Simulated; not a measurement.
# Cs2Sb2O4, PBE: a self-consistent calculation at fixed positions

Program: an electronic-structure code (development build), plane waves with its own PAW datasets. The cell is strained, with displaced atoms. It was generated, and needn't be a real material. It carries a charge of -1 e.

## Input

Lengths are in Å, energies in eV and positions fractional. Keys for the starting density, mixing and convergence are left out.

```yaml
crystal:
  lattice:
    - [3.803608, 5.064254, -0.245517]
    - [4.069806, -5.284959, 0.010766]
    - [3.00065, 0.043885, -4.849882]
  atoms:
    - { symbol: Cs, position: [0.663229, 0.356646, 0.749619], spin: 0.125 }
    - { symbol: Cs, position: [0.353289, 0.65446, 0.251642], spin: 0.125 }
    - { symbol: Sb, position: [0.071736, 0.906278, 0.763006], spin: 0.125 }
    - { symbol: Sb, position: [0.913279, 0.090499, 0.234474], spin: 0.125 }
    - { symbol: O, position: [0.777668, 0.864315, 0.709528], spin: 0.125 }
    - { symbol: O, position: [0.139675, 0.223698, 0.787535], spin: 0.125 }
    - { symbol: O, position: [0.233601, 0.136177, 0.280231], spin: 0.125 }
    - { symbol: O, position: [0.885216, 0.787235, 0.190311], spin: 0.125 }
kpoints:
  mp_grid: { grid: [4, 3, 4], shift: [0.5, 0.0, 0.5] }
magnetization:
  spin_polarized: true
scf:
  occupations: { method: fermi_dirac, width: 0.0732 }
hamiltonian:
  pseudopotentials: { kind: paw }
  xc: pbe
basis:
  ecutwfc: 420
total_charge: -1.0
```

## Result

- Free energy: -26573.4897 eV per cell, -3321.6862 eV per atom (its zero depends on the PAW datasets)
- Energy extrapolated to zero smearing: -26573.4685 eV per cell
- Valence electrons: 73
- k-points at the start of the run: 24
- Spin: collinear, with every site's spin moment under 0.01 μB

Electrons near each atom are the smooth valence density's integral over a sphere (radii in Å: Cs 1.40, Sb 1.40, O 0.95). The spheres may overlap, only waves up to 11 Å⁻¹ are summed, and the values aren't ionic charges.

| Atom | Electrons |
|---|---|
| Cs 1 | 6.74 |
| Cs 2 | 6.74 |
| Sb 3 | 13.41 |
| Sb 4 | 13.22 |
| O 5 | 5.68 |
| O 6 | 5.65 |
| O 7 | 5.61 |
| O 8 | 5.69 |

Long-wave Fourier components of the smooth valence density, as the integral over the cell of the density times exp(-iG·r), in electrons:

| h k l | d, Å | Re | Im |
|---|---|---|---|
| 0 1 0 | 5.731 | 23.0 | 0.36 |
| 1 0 0 | 5.361 | 23.9 | 0.64 |
| 1 -1 0 | 5.163 | 26.0 | -0.23 |
| 0 1 1 | 4.912 | -0.79 | -0.51 |
| 1 0 1 | 4.912 | 2.62 | 1.20 |
| 0 0 1 | 4.753 | 2.85 | 0.11 |
| 1 1 1 | 3.882 | 0.72 | -0.20 |
| 1 -1 1 | 3.594 | 16.3 | 0.62 |
| 1 -1 -1 | 3.408 | -12.5 | -1.45 |
| 1 1 0 | 3.280 | 13.9 | 1.28 |
| 0 2 1 | 3.170 | -30.4 | -0.28 |
| 1 -2 0 | 3.144 | 9.97 | -0.18 |
| 0 1 -1 | 3.043 | 3.61 | 0.83 |
| 2 0 1 | 3.040 | 29.6 | 0.25 |

This state isn't known to be the ground state.
